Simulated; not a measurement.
# Bi4Cm4, PBE: a self-consistent calculation at fixed positions

Program: an electronic-structure code (development build), plane waves with its own PAW datasets. The cell is strained, with displaced atoms. It was generated, and needn't be a real material.

## Input

Lengths are in Å, energies in eV and positions fractional. Keys for the starting density, mixing and convergence are left out.

```yaml
crystal:
  lattice:
    - [-6.141598, 0.091911, 0.002176]
    - [-0.002176, -0.037575, 6.244278]
    - [2.9778, 6.186709, 3.083476]
  atoms:
    - { symbol: Bi, position: [0.010151, 0.982337, 0.996535] }
    - { symbol: Bi, position: [0.500267, 0.503099, 0.992155] }
    - { symbol: Bi, position: [0.746637, 0.735973, 0.495008] }
    - { symbol: Bi, position: [0.235255, 0.245943, 0.509507] }
    - { symbol: Cm, position: [0.741108, 0.246459, 0.484681] }
    - { symbol: Cm, position: [0.257103, 0.736484, 0.51237] }
    - { symbol: Cm, position: [0.97923, 0.511506, 0.989422] }
    - { symbol: Cm, position: [0.493851, 0.00186, 0.989339] }
kpoints:
  mp_grid: { grid: [3, 3, 3], shift: [0.0, 0.0, 0.5] }
magnetization:
  spin_polarized: true
scf:
  occupations: { method: gaussian, width: 0.1746 }
hamiltonian:
  pseudopotentials: { kind: paw }
  xc: pbe
basis:
  ecutwfc: 420
```

## Result

- Free energy: -114368.3581 eV per cell, -14296.0448 eV per atom (its zero depends on the PAW datasets)
- Energy extrapolated to zero smearing: -114368.3423 eV per cell
- Valence electrons: 132
- k-points at the start of the run: 14
- Spin: collinear
- Total spin moment of the cell: about 27.7 μB

Electrons near each atom are the smooth valence density's integral over a sphere (radii in Å: Bi 1.40, Cm 1.40). The spheres may overlap, only waves up to 11 Å⁻¹ are summed, and the values aren't ionic charges. The spin moments are the program's own, from other spheres that don't overlap.

| Atom | Electrons | Spin moment, μB |
|---|---|---|
| Bi 1 | 13.13 | -0.07 |
| Bi 2 | 13.18 | -0.06 |
| Bi 3 | 13.14 | -0.07 |
| Bi 4 | 13.15 | -0.06 |
| Cm 5 | 15.39 | 6.68 |
| Cm 6 | 15.40 | 6.69 |
| Cm 7 | 15.40 | 6.68 |
| Cm 8 | 15.41 | 6.68 |

Long-wave Fourier components of the smooth valence density, as its integral over the cell times exp(-iG·r), in electrons:

| h k l | d, Å | Re | Im |
|---|---|---|---|
| 0 0 1 | 6.249 | 0.06 | 3.02 |
| 0 1 0 | 5.613 | -1.72 | 2.40 |
| 1 0 0 | 5.576 | -0.72 | 0.61 |
| 0 1 1 | 5.559 | 0.16 | 2.13 |
| 1 0 -1 | 5.447 | -3.08 | 0.78 |
| 1 1 0 | 4.380 | 0.10 | -1.77 |
| 1 -1 -1 | 4.376 | 0.00 | -5.82 |
| 1 -1 0 | 3.635 | -6.94 | -3.27 |
| 1 1 1 | 3.608 | -6.90 | -1.19 |
| 1 1 -1 | 3.565 | -7.16 | 1.41 |
| 1 -1 -2 | 3.535 | -7.31 | -0.64 |
| 1 0 1 | 3.496 | 3.04 | 0.21 |
| 0 1 -1 | 3.485 | 2.40 | 2.22 |
| 0 1 2 | 3.446 | 0.72 | 1.52 |

A later search on this cell and these settings reached a state 4.4 meV per atom lower, so the state above isn't the ground state. An open f shell has many self-consistent states, and a run often ends in a higher one.
